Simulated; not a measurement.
# Rh5Y, PBE: a self-consistent calculation at fixed positions

Program: an electronic-structure code (development build), plane waves with its own PAW datasets. The cell matches entry 1523668 of the Crystallography Open Database, at 1.031 times its volume per atom.

## Input

Lengths are in Å, energies in eV and positions fractional. Keys for the starting density, mixing and convergence are left out.

```yaml
crystal:
  lattice:
    - [5.19369623, 0.0, 0.0]
    - [-2.59684812, 4.49787631, 0.0]
    - [0.0, 0.0, 4.33801432]
  atoms:
    - { symbol: Rh, position: [0.3333, 0.6667, 0.0] }
    - { symbol: Rh, position: [0.6666, 0.3333, 0.0] }
    - { symbol: "Y", position: [0.0, 0.0, 0.0] }
    - { symbol: Rh, position: [0.5, 0.0, 0.5] }
    - { symbol: Rh, position: [0.5, 0.5, 0.5] }
    - { symbol: Rh, position: [0.0, 0.5, 0.5] }
kpoints:
  mp_grid: { grid: [4, 4, 4], shift: [0.0, 0.0, 0.0] }
magnetization:
  spin_polarized: false
scf:
  occupations: { method: cold, width: 0.1861 }
hamiltonian:
  pseudopotentials: { kind: paw }
  xc: pbe
basis:
  ecutwfc: 420
```

## Result

- Free energy: -35864.8191 eV per cell, -5977.4699 eV per atom (its zero depends on the PAW datasets)
- Energy extrapolated to zero smearing: -35864.8218 eV per cell
- Valence electrons: 96
- k-points at the start of the run: 21
- Spin: not polarised

Electrons near each atom are the smooth valence density's integral over a sphere (radii in Å: Rh 1.40, Y 1.40). The spheres may overlap, only waves up to 11 Å⁻¹ are summed, and the values aren't ionic charges.

| Atom | Electrons |
|---|---|
| Rh 1 | 16.39 |
| Rh 2 | 16.39 |
| Y 3 | 8.82 |
| Rh 4 | 16.43 |
| Rh 5 | 16.43 |
| Rh 6 | 16.43 |

Long-wave Fourier components of the smooth valence density, as its integral over the cell times exp(-iG·r), in electrons:

| h k l | d, Å | Re | Im |
|---|---|---|---|
| 0 1 0 | 4.498 | -19.8 | 0.00 |
| 1 0 0 | 4.498 | -19.8 | 0.00 |
| 1 -1 0 | 4.498 | -19.8 | 0.00 |
| 0 0 1 | 4.338 | -6.00 | 0.00 |
| 0 1 1 | 3.122 | 5.40 | 0.00 |
| 0 1 -1 | 3.122 | 5.40 | 0.00 |
| 1 0 1 | 3.122 | 5.39 | 0.00 |
| 1 0 -1 | 3.122 | 5.39 | 0.00 |
| 1 -1 1 | 3.122 | 5.39 | 0.00 |
| 1 -1 -1 | 3.122 | 5.39 | 0.00 |
| 1 1 0 | 2.597 | 13.5 | 0.01 |
| 1 -2 0 | 2.597 | 13.5 | 0.01 |
| 2 -1 0 | 2.597 | 13.5 | 0.01 |
| 0 2 0 | 2.249 | 19.1 | 0.00 |

This state isn't known to be the ground state.
